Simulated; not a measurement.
# F2Cd2O8H2, a composed functional: a self-consistent calculation at fixed positions

Program: an electronic-structure code (development build), plane waves with its own PAW datasets. The cell is a known structure type with other elements put in, at an estimated volume. It was generated, and needn't be a real material.

## Input

Lengths are in Å, energies in eV and positions fractional. Keys for the starting density, mixing and convergence are left out.

```yaml
crystal:
  lattice:
    - [4.311543, 0.0, 0.0]
    - [2.155772, -5.180822, 0.0]
    - [0.001936, 0.0, -5.836491]
  atoms:
    - { symbol: F, position: [0.77094, 0.38992, 0.6449] }
    - { symbol: F, position: [0.16086, 0.61008, 0.1449] }
    - { symbol: Cd, position: [0.4641, 0.0024, 0.8962] }
    - { symbol: Cd, position: [0.4665, 0.9976, 0.3962] }
    - { symbol: O, position: [0.7014, 0.1132, 0.6455] }
    - { symbol: O, position: [0.8146, 0.8868, 0.1455] }
    - { symbol: O, position: [0.0416, 0.3128, 0.4301] }
    - { symbol: O, position: [0.3544, 0.6872, 0.9301] }
    - { symbol: O, position: [0.5753, 0.3174, 0.4285] }
    - { symbol: O, position: [0.8927, 0.6826, 0.9285] }
    - { symbol: O, position: [0.2081, 0.1758, 0.1468] }
    - { symbol: O, position: [0.3839, 0.8242, 0.6468] }
    - { symbol: H, position: [0.035, 0.33, 0.14] }
    - { symbol: H, position: [0.365, 0.67, 0.64] }
kpoints:
  mp_grid: { grid: [5, 4, 3], shift: [0.0, 0.5, 0.0] }
magnetization:
  spin_polarized: false
scf:
  occupations: { method: methfessel_paxton, width: 0.2544 }
  lower_state_search: "off"
hamiltonian:
  pseudopotentials: { kind: paw }
  xc: { exchange: rpbe, correlation: pbe }
basis:
  ecutwfc: 420
```

## Result

- Free energy: -22687.4118 eV per cell, -1620.5294 eV per atom (its zero depends on the PAW datasets)
- Energy extrapolated to zero smearing: -22687.4062 eV per cell
- Valence electrons: 104
- k-points at the start of the run: 30
- Spin: not polarised

Electrons near each atom are the smooth valence density's integral over a sphere (radii in Å: F 0.96, Cd 1.40, O 0.95, H 0.66). The spheres may overlap, only waves up to 11 Å⁻¹ are summed, and the values aren't ionic charges.

| Atom | Electrons |
|---|---|
| F 1 | 6.69 |
| F 2 | 6.69 |
| Cd 3 | 20.09 |
| Cd 4 | 20.09 |
| O 5 | 5.63 |
| O 6 | 5.63 |
| O 7 | 5.47 |
| O 8 | 5.47 |
| O 9 | 5.47 |
| O 10 | 5.47 |
| O 11 | 6.12 |
| O 12 | 6.12 |
| H 13 | 1.25 |
| H 14 | 1.25 |

Long-wave Fourier components of the smooth valence density, as its integral over the cell times exp(-iG·r), in electrons:

| h k l | d, Å | Re | Im |
|---|---|---|---|
| 0 1 0 | 5.181 | 28.2 | 0.00 |
| 1 1 0 | 3.981 | -27.1 | -5.39 |
| 1 0 0 | 3.981 | -27.1 | -5.39 |
| 0 1 1 | 3.875 | -4.55 | 18.2 |
| 0 1 -1 | 3.875 | 4.55 | 18.2 |
| 1 0 1 | 3.289 | -1.28 | -17.1 |
| 1 1 1 | 3.289 | 1.28 | 17.1 |
| 1 0 -1 | 3.288 | 15.3 | -0.09 |
| 1 1 -1 | 3.288 | -15.3 | 0.09 |
| 0 0 2 | 2.918 | 10.1 | 10.7 |
| 1 2 0 | 2.696 | -34.1 | -2.05 |
| 1 -1 0 | 2.696 | -34.1 | -2.05 |
| 0 2 0 | 2.590 | 11.7 | 0.00 |
| 0 1 2 | 2.543 | 2.00 | 16.5 |

This state isn't known to be the ground state.
